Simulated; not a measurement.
# Co4Rh3PtIr4, PBE: a self-consistent calculation at fixed positions

Program: an electronic-structure code (development build), plane waves with its own PAW datasets. The cell is a crystal's, with a point defect. It was generated, and needn't be a real material.

## Input

Lengths are in Å, energies in eV and positions fractional. Keys for the starting density, mixing and convergence are left out.

```yaml
crystal:
  lattice:
    - [0.135445, 4.538598, 3.335129]
    - [-0.162082, -4.535853, 3.331493]
    - [5.164533, 0.170458, -3.35369]
  atoms:
    - { symbol: Co, position: [0.701236, 0.331474, 0.971865], spin: 3.0 }
    - { symbol: Co, position: [0.342118, 0.736723, 0.016876], spin: -3.0 }
    - { symbol: Co, position: [0.486393, 0.620429, 0.562291], spin: 3.0 }
    - { symbol: Co, position: [0.061376, 0.966559, 0.466945], spin: -3.0 }
    - { symbol: Rh, position: [0.847548, 0.538157, 0.722832], spin: 1.0 }
    - { symbol: Rh, position: [0.787529, 0.130793, 0.256221], spin: -1.0 }
    - { symbol: Pt, position: [0.874402, 0.019377, 0.736524] }
    - { symbol: Rh, position: [0.321833, 0.107177, 0.223261], spin: 1.0 }
    - { symbol: Ir, position: [0.647012, 0.618952, 0.266139], spin: -1.0 }
    - { symbol: Ir, position: [0.357382, 0.390813, 0.727006], spin: 1.0 }
    - { symbol: Ir, position: [0.137396, 0.608151, 0.242143], spin: -1.0 }
    - { symbol: Ir, position: [0.38786, 0.906378, 0.787931], spin: 1.0 }
kpoints:
  mp_grid: { grid: [4, 4, 4], shift: [0.0, 0.0, 0.0] }
magnetization:
  spin_polarized: true
scf:
  occupations: { method: gaussian, width: 0.0318 }
hamiltonian:
  pseudopotentials: { kind: paw }
  xc: pbe
basis:
  ecutwfc: 420
```

## Result

- Free energy: -99961.0872 eV per cell, -8330.0906 eV per atom (its zero depends on the PAW datasets)
- Energy extrapolated to zero smearing: -99961.0836 eV per cell
- Valence electrons: 205
- k-points at the start of the run: 36
- Spin: collinear, with every site's spin moment under 0.01 μB

Electrons near each atom are the smooth valence density's integral over a sphere (radii in Å: Co 1.39, Rh 1.40, Pt 1.40, Ir 1.40). The spheres may overlap, only waves up to 11 Å⁻¹ are summed, and the values aren't ionic charges.

| Atom | Electrons |
|---|---|
| Co 1 | 18.66 |
| Co 2 | 19.23 |
| Co 3 | 19.31 |
| Co 4 | 18.68 |
| Rh 5 | 16.42 |
| Rh 6 | 16.45 |
| Pt 7 | 17.42 |
| Rh 8 | 16.69 |
| Ir 9 | 16.69 |
| Ir 10 | 16.98 |
| Ir 11 | 16.48 |
| Ir 12 | 17.11 |

Long-wave Fourier components of the smooth valence density, as its integral over the cell times exp(-iG·r), in electrons:

| h k l | d, Å | Re | Im |
|---|---|---|---|
| 0 0 1 | 5.143 | -0.15 | 3.80 |
| 0 1 -1 | 4.849 | -4.61 | -2.90 |
| 1 0 0 | 4.827 | -16.4 | -1.15 |
| 1 0 -1 | 4.699 | -10.1 | 7.25 |
| 0 1 0 | 4.671 | -3.11 | 14.4 |
| 1 -1 0 | 4.530 | -0.71 | -1.13 |
| 1 -1 1 | 3.516 | -48.1 | 2.97 |
| 1 1 -1 | 3.333 | -2.98 | -3.44 |
| 1 -1 -1 | 3.293 | -38.9 | -12.4 |
| 0 1 -2 | 2.951 | -8.58 | -2.34 |
| 1 0 1 | 2.934 | -17.7 | -3.98 |
| 1 0 -2 | 2.848 | -1.35 | -16.6 |
| 0 1 1 | 2.831 | -6.69 | -14.6 |
| 1 1 -2 | 2.807 | 40.3 | -20.7 |

This state isn't known to be the ground state.
